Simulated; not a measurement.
# Rh2Zn, a composed functional: a self-consistent calculation at fixed positions

Program: an electronic-structure code (development build), plane waves with its own PAW datasets. The cell is a known structure type with other elements put in, then strained and with its atoms displaced. It was generated, and needn't be a real material.

## Input

Lengths are in Å, energies in eV and positions fractional. Keys for the starting density, mixing and convergence are left out.

```yaml
crystal:
  lattice:
    - [-0.000177, 0.002588, 3.85842]
    - [2.705715, 0.001166, -0.000124]
    - [1.354695, 4.058724, -1.926546]
  atoms:
    - { symbol: Rh, position: [0.331425, 0.642067, 0.673297] }
    - { symbol: Rh, position: [0.66924, 0.419771, 0.297555] }
    - { symbol: Zn, position: [0.00727, 0.071124, 0.980641] }
kpoints:
  mp_grid: { grid: [5, 7, 5], shift: [0.0, 0.5, 0.0] }
magnetization:
  spin_polarized: false
scf:
  occupations: { method: fermi_dirac }
  lower_state_search: "off"
hamiltonian:
  pseudopotentials: { kind: paw }
  xc: { exchange: r2scan, correlation: pbe }
basis:
  ecutwfc: 500
```

## Result

- Free energy: -16154.9369 eV per cell, -5384.9790 eV per atom (its zero depends on the PAW datasets)
- Energy extrapolated to zero smearing: -16154.8719 eV per cell
- Valence electrons: 46
- k-points at the start of the run: 88
- Spin: not polarised

Electrons near each atom are the smooth valence density's integral over a sphere (radii in Å: Rh 1.40, Zn 1.40). The spheres may overlap, only waves up to 11 Å⁻¹ are summed, and the values aren't ionic charges.

| Atom | Electrons |
|---|---|
| Rh 1 | 16.37 |
| Rh 2 | 16.37 |
| Zn 3 | 11.61 |

Long-wave Fourier components of the smooth valence density, as its integral over the cell times exp(-iG·r), in electrons:

| h k l | d, Å | Re | Im |
|---|---|---|---|
| 0 0 1 | 4.059 | -0.26 | 0.27 |
| 1 0 0 | 3.487 | -2.60 | -0.40 |
| 1 0 -1 | 3.483 | -5.87 | -0.13 |
| 0 1 1 | 2.568 | 1.71 | -1.89 |
| 0 1 0 | 2.566 | -6.97 | -0.60 |
| 1 0 1 | 2.217 | 22.2 | 1.90 |
| 1 -1 -1 | 2.215 | 21.7 | 3.43 |
| 1 1 0 | 2.215 | 20.2 | -6.09 |
| 1 0 -2 | 2.214 | 21.2 | -4.69 |
| 0 0 2 | 2.030 | -3.28 | -0.21 |
| 1 1 1 | 1.946 | -2.87 | -1.35 |
| 1 -1 0 | 1.945 | 3.42 | 1.99 |
| 1 -1 -2 | 1.945 | -0.93 | 0.92 |
| 1 1 -1 | 1.943 | 4.79 | -3.51 |

This state isn't known to be the ground state.
